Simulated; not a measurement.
# In2S4Hg2, r2SCAN: a self-consistent calculation at fixed positions

Program: an electronic-structure code (development build), plane waves with its own PAW datasets. The cell is a known structure type with other elements put in, then strained and with its atoms displaced. It was generated, and needn't be a real material.

## Input

Lengths are in Å, energies in eV and positions fractional. Keys for the starting density, mixing and convergence are left out.

```yaml
crystal:
  lattice:
    - [-3.85638, 3.861656, 3.284786]
    - [3.847356, -3.864708, 3.277738]
    - [3.861131, 3.869459, -3.288387]
  atoms:
    - { symbol: In, position: [0.749402, 0.252076, 0.492117] }
    - { symbol: In, position: [0.243276, 0.743887, 0.503479] }
    - { symbol: S, position: [0.677429, 0.182253, 0.852183] }
    - { symbol: S, position: [0.177113, 0.319871, 0.504644] }
    - { symbol: S, position: [0.330614, 0.838801, 0.163924] }
    - { symbol: S, position: [0.820346, 0.669587, 0.484176] }
    - { symbol: Hg, position: [0.250261, 0.244836, 0.992362] }
    - { symbol: Hg, position: [0.742518, 0.750861, 0.999982] }
kpoints:
  mp_grid: { grid: [4, 4, 4], shift: [0.5, 0.0, 0.5] }
magnetization:
  spin_polarized: false
scf:
  occupations: { method: fermi_dirac }
  lower_state_search: "off"
hamiltonian:
  pseudopotentials: { kind: paw }
  xc: r2scan
basis:
  ecutwfc: 500
```

## Result

- Free energy: -42504.7705 eV per cell, -5313.0963 eV per atom (its zero depends on the PAW datasets)
- Energy extrapolated to zero smearing: -42504.7048 eV per cell
- Valence electrons: 90
- k-points at the start of the run: 32
- Spin: not polarised

Electrons near each atom are the smooth valence density's integral over a sphere (radii in Å: In 1.40, S 1.32, Hg 1.40). The spheres may overlap, only waves up to 11 Å⁻¹ are summed, and the values aren't ionic charges.

| Atom | Electrons |
|---|---|
| In 1 | 11.49 |
| In 2 | 11.46 |
| S 3 | 5.20 |
| S 4 | 5.23 |
| S 5 | 5.27 |
| S 6 | 5.27 |
| Hg 7 | 18.39 |
| Hg 8 | 18.39 |

Long-wave Fourier components of the smooth valence density, as its integral over the cell times exp(-iG·r), in electrons:

| h k l | d, Å | Re | Im |
|---|---|---|---|
| 0 0 1 | 5.462 | 8.82 | -0.07 |
| 1 -1 0 | 5.455 | 9.21 | -0.43 |
| 0 1 -1 | 5.005 | 0.44 | 0.07 |
| 1 0 -1 | 5.004 | -2.84 | 0.21 |
| 1 0 0 | 5.001 | -0.67 | 0.13 |
| 0 1 0 | 4.990 | 0.26 | -0.41 |
| 1 -1 1 | 3.866 | 38.7 | 1.44 |
| 1 -1 -1 | 3.854 | 39.6 | -0.63 |
| 1 1 -1 | 3.281 | -30.6 | -0.89 |
| 0 1 -2 | 3.061 | -9.53 | -0.07 |
| 1 0 -2 | 3.058 | 7.94 | 0.27 |
| 2 -1 0 | 3.057 | 5.96 | -0.11 |
| 1 0 1 | 3.056 | -7.25 | 0.33 |
| 1 -2 1 | 3.056 | 7.78 | 0.03 |

This state isn't known to be the ground state.
